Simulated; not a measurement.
# Au5ZnSe, r2SCAN: a self-consistent calculation at fixed positions

Program: an electronic-structure code (development build), plane waves with its own PAW datasets. The cell is a known structure type with other elements put in, at an estimated volume, with no exact symmetry. It was generated, and needn't be a real material.

## Input

Lengths are in Å, energies in eV and positions fractional. Keys for the starting density, mixing and convergence are left out.

```yaml
crystal:
  lattice:
    - [4.27624232, -0.01238158, 0.01276455]
    - [-0.01238158, 4.1917464, -0.07457296]
    - [0.02241913, -0.13097562, 7.33492395]
  atoms:
    - { symbol: Au, position: [0.513386, 0.01138, 0.73287] }
    - { symbol: Au, position: [0.013295, 0.493558, 0.672307] }
    - { symbol: Au, position: [0.480061, 0.993736, 0.309809] }
    - { symbol: Au, position: [0.996588, 0.485904, 0.244748] }
    - { symbol: Au, position: [0.009324, 0.040116, 0.978376] }
    - { symbol: Zn, position: [0.520245, 0.4653, 0.002776] }
    - { symbol: Se, position: [0.99596, 0.005467, 0.511933] }
kpoints:
  mp_grid: { grid: [4, 4, 3], shift: [0.0, 0.5, 0.5] }
magnetization:
  spin_polarized: false
scf:
  occupations: { method: fermi_dirac }
  lower_state_search: "off"
hamiltonian:
  pseudopotentials: { kind: paw }
  xc: r2scan
basis:
  ecutwfc: 500
```

## Result

- Free energy: -74619.6428 eV per cell, -10659.9490 eV per atom (its zero depends on the PAW datasets)
- Energy extrapolated to zero smearing: -74619.6138 eV per cell
- Valence electrons: 123
- k-points at the start of the run: 24
- Spin: not polarised

Electrons near each atom are the smooth valence density's integral over a sphere (radii in Å: Au 1.40, Zn 1.40, Se 1.40). The spheres may overlap, only waves up to 11 Å⁻¹ are summed, and the values aren't ionic charges.

| Atom | Electrons |
|---|---|
| Au 1 | 17.91 |
| Au 2 | 18.01 |
| Au 3 | 17.84 |
| Au 4 | 17.83 |
| Au 5 | 17.84 |
| Zn 6 | 11.06 |
| Se 7 | 15.46 |

Long-wave Fourier components of the smooth valence density, as its integral over the cell times exp(-iG·r), in electrons:

| h k l | d, Å | Re | Im |
|---|---|---|---|
| 0 0 1 | 7.331 | -2.20 | 2.33 |
| 1 0 0 | 4.276 | 18.0 | -0.81 |
| 0 1 0 | 4.190 | 17.5 | -8.60 |
| 1 0 1 | 3.703 | -8.56 | 1.49 |
| 0 1 -1 | 3.695 | -9.74 | -10.1 |
| 1 0 -1 | 3.684 | -5.90 | 0.77 |
| 0 0 2 | 3.666 | -10.1 | -4.27 |
| 0 1 1 | 3.583 | -7.26 | 0.37 |
| 1 -1 0 | 3.001 | -16.6 | 1.44 |
| 1 1 0 | 2.984 | -16.1 | -3.81 |
| 0 1 -2 | 2.809 | 11.2 | -19.8 |
| 1 -1 1 | 2.807 | 16.1 | 1.15 |
| 1 0 2 | 2.791 | 15.0 | -12.2 |
| 1 1 -1 | 2.785 | 22.4 | -4.81 |

This state isn't known to be the ground state.
